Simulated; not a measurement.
# F2As4Ni2, a composed functional: a self-consistent calculation at fixed positions

Program: an electronic-structure code (development build), plane waves with its own PAW datasets. The cell is a known structure type with other elements put in, then strained and with its atoms displaced. It was generated, and needn't be a real material.

## Input

Lengths are in Å, energies in eV and positions fractional. Keys for the starting density, mixing and convergence are left out.

```yaml
crystal:
  lattice:
    - [3.640127, -0.035814, -0.017051]
    - [-0.035814, 3.680057, 0.018152]
    - [-0.043278, 0.046071, 9.199476]
  atoms:
    - { symbol: F, position: [0.351812, 0.291788, 0.228649] }
    - { symbol: F, position: [0.732065, 0.738131, 0.754365] }
    - { symbol: As, position: [0.743312, 0.216967, 0.010995] }
    - { symbol: As, position: [0.282454, 0.806048, 0.988424] }
    - { symbol: As, position: [0.72006, 0.756538, 0.36365] }
    - { symbol: As, position: [0.247091, 0.241231, 0.681223] }
    - { symbol: Ni, position: [0.806763, 0.223566, 0.454551] }
    - { symbol: Ni, position: [0.248117, 0.726478, 0.507768] }
kpoints:
  mp_grid: { grid: [3, 3, 1], shift: [0, 0, 0] }
magnetization:
  spin_polarized: false
scf:
  occupations: { method: fermi_dirac }
hamiltonian:
  pseudopotentials: { kind: paw }
  xc: { exchange: pbesol, correlation: pbesol, exx: { coeff: 0.288 } }
basis:
  ecutwfc: 420
```

## Result

The hybrid ran on the mesh above. Its free energy and density were then corrected to a 5×5×2 mesh, by adding the change that a PBEsol run showed between the two meshes.

- Free energy: -32542.0575 eV per cell, -4067.7572 eV per atom (its zero depends on the PAW datasets)
- Valence electrons: 110
- k-points at the start of the run: 5
- Spin: not polarised

Electrons near each atom are the smooth valence density's integral over a sphere (radii in Å: F 0.96, As 1.40, Ni 1.38). The spheres may overlap, only waves up to 11 Å⁻¹ are summed, and the values aren't ionic charges.

| Atom | Electrons |
|---|---|
| F 1 | 6.66 |
| F 2 | 6.65 |
| As 3 | 13.96 |
| As 4 | 14.00 |
| As 5 | 14.80 |
| As 6 | 13.63 |
| Ni 7 | 18.42 |
| Ni 8 | 18.06 |

Long-wave Fourier components of the smooth valence density, as its integral over the cell times exp(-iG·r), in electrons:

| h k l | d, Å | Re | Im |
|---|---|---|---|
| 0 0 1 | 9.199 | -19.9 | -1.81 |
| 0 0 2 | 4.599 | 31.2 | 8.66 |
| 0 1 0 | 3.679 | 5.54 | -0.14 |
| 1 0 0 | 3.639 | -3.47 | 0.27 |
| 0 1 1 | 3.428 | 5.15 | -3.60 |
| 0 1 -1 | 3.405 | 4.80 | -4.76 |
| 1 0 -1 | 3.395 | -20.1 | -4.22 |
| 1 0 1 | 3.374 | 6.32 | 1.61 |
| 0 0 3 | 3.066 | 12.6 | -16.9 |
| 0 1 2 | 2.887 | -6.19 | 8.20 |
| 1 0 -2 | 2.867 | 29.1 | 0.05 |
| 0 1 -2 | 2.860 | 19.2 | 4.21 |
| 1 0 2 | 2.841 | -17.9 | 2.36 |
| 1 -1 0 | 2.613 | -13.7 | 8.27 |

This state isn't known to be the ground state.
